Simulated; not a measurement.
# SeHg, r2SCAN: a self-consistent calculation at fixed positions

Program: an electronic-structure code (development build), plane waves with its own PAW datasets. The cell is a known structure type with other elements put in, at an estimated volume, with no exact symmetry. It was generated, and needn't be a real material.

## Input

Lengths are in Å, energies in eV and positions fractional. Keys for the starting density, mixing and convergence are left out.

```yaml
crystal:
  lattice:
    - [0.00581831, 2.82573818, 2.85594756]
    - [2.85936724, -0.030081, 2.89184786]
    - [2.91011252, 2.91238375, -0.08082628]
  atoms:
    - { symbol: Se, position: [0.237943, 0.280302, 0.224654] }
    - { symbol: Hg, position: [0.927278, 0.051519, 0.020908] }
kpoints:
  mp_grid: { grid: [6, 5, 5], shift: [0.0, 0.0, 0.5] }
magnetization:
  spin_polarized: false
scf:
  occupations: { method: fermi_dirac }
  lower_state_search: "off"
hamiltonian:
  pseudopotentials: { kind: paw }
  xc: r2scan
basis:
  ecutwfc: 500
```

## Result

- Free energy: -19305.6241 eV per cell, -9652.8121 eV per atom (its zero depends on the PAW datasets)
- Energy extrapolated to zero smearing: -19305.6239 eV per cell
- Valence electrons: 36
- k-points at the start of the run: 76
- Spin: not polarised

Electrons near each atom are the smooth valence density's integral over a sphere (radii in Å: Se 1.40, Hg 1.40). The spheres may overlap, only waves up to 11 Å⁻¹ are summed, and the values aren't ionic charges.

| Atom | Electrons |
|---|---|
| Se 1 | 15.43 |
| Hg 2 | 18.90 |

Long-wave Fourier components of the smooth valence density, as the integral over the cell of the density times exp(-iG·r), in electrons:

| h k l | d, Å | Re | Im |
|---|---|---|---|
| 0 0 1 | 3.425 | 15.5 | -13.4 |
| 0 1 0 | 3.345 | 10.7 | -15.7 |
| 1 1 1 | 3.300 | 12.9 | 11.6 |
| 1 0 0 | 3.291 | 12.9 | -5.59 |
| 1 1 0 | 2.912 | 1.45 | 2.85 |
| 1 0 1 | 2.882 | 1.11 | 1.40 |
| 0 1 1 | 2.881 | 0.22 | -4.99 |
| 0 1 -1 | 2.091 | 15.8 | -4.35 |
| 1 0 -1 | 2.064 | 14.8 | 3.93 |
| 1 1 2 | 2.057 | 15.9 | 0.54 |
| 1 2 1 | 2.033 | 15.4 | -3.69 |
| 1 -1 0 | 2.018 | 13.2 | 7.67 |
| 2 1 1 | 2.009 | 14.8 | 4.44 |
| 1 1 -1 | 1.783 | 4.26 | -4.92 |

This state isn't known to be the ground state.
